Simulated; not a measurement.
# Pt3Zn, PBE: a self-consistent calculation at fixed positions

Program: an electronic-structure code (development build), plane waves with its own PAW datasets. The cell matches entry 1522607 of the Crystallography Open Database, at 1.023 times its volume per atom.

## Input

Lengths are in Å, energies in eV and positions fractional. Keys for the starting density, mixing and convergence are left out.

```yaml
crystal:
  lattice:
    - [3.922719, 0.0, 0.0]
    - [0.0, 3.922719, 0.0]
    - [0.0, 0.0, 3.922719]
  atoms:
    - { symbol: Pt, position: [0.0, 0.5, 0.5] }
    - { symbol: Pt, position: [0.5, 0.0, 0.5] }
    - { symbol: Pt, position: [0.5, 0.5, 0.0] }
    - { symbol: Zn, position: [0.0, 0.0, 0.0] }
kpoints:
  mp_grid: { grid: [5, 5, 5], shift: [0.0, 0.0, 0.0] }
magnetization:
  spin_polarized: false
scf:
  occupations: { method: fermi_dirac }
  lower_state_search: "off"
hamiltonian:
  pseudopotentials: { kind: paw }
  xc: pbe
basis:
  ecutwfc: 420
```

## Result

- Free energy: -40889.3818 eV per cell, -10222.3455 eV per atom (its zero depends on the PAW datasets)
- Energy extrapolated to zero smearing: -40889.3199 eV per cell
- Valence electrons: 66
- k-points at the start of the run: 10
- Spin: not polarised

Electrons near each atom are the smooth valence density's integral over a sphere (radii in Å: Pt 1.40, Zn 1.40). The spheres may overlap, only waves up to 11 Å⁻¹ are summed, and the values aren't ionic charges.

| Atom | Electrons |
|---|---|
| Pt 1 | 17.03 |
| Pt 2 | 17.03 |
| Pt 3 | 17.03 |
| Zn 4 | 11.41 |

Long-wave Fourier components of the smooth valence density, as its integral over the cell times exp(-iG·r), in electrons:

| h k l | d, Å | Re | Im |
|---|---|---|---|
| 0 0 1 | 3.923 | -3.67 | 0.00 |
| 0 1 0 | 3.923 | -3.67 | 0.00 |
| 1 0 0 | 3.923 | -3.67 | 0.00 |
| 0 1 1 | 2.774 | -1.99 | 0.00 |
| 0 1 -1 | 2.774 | -1.99 | 0.00 |
| 1 0 1 | 2.774 | -1.99 | 0.00 |
| 1 0 -1 | 2.774 | -1.99 | 0.00 |
| 1 1 0 | 2.774 | -1.99 | 0.00 |
| 1 -1 0 | 2.774 | -1.99 | 0.00 |
| 1 1 1 | 2.265 | 30.3 | 0.00 |
| 1 1 -1 | 2.265 | 30.3 | 0.00 |
| 1 -1 1 | 2.265 | 30.3 | 0.00 |
| 1 -1 -1 | 2.265 | 30.3 | 0.00 |
| 0 0 2 | 1.961 | 24.7 | 0.00 |

This state isn't known to be the ground state.
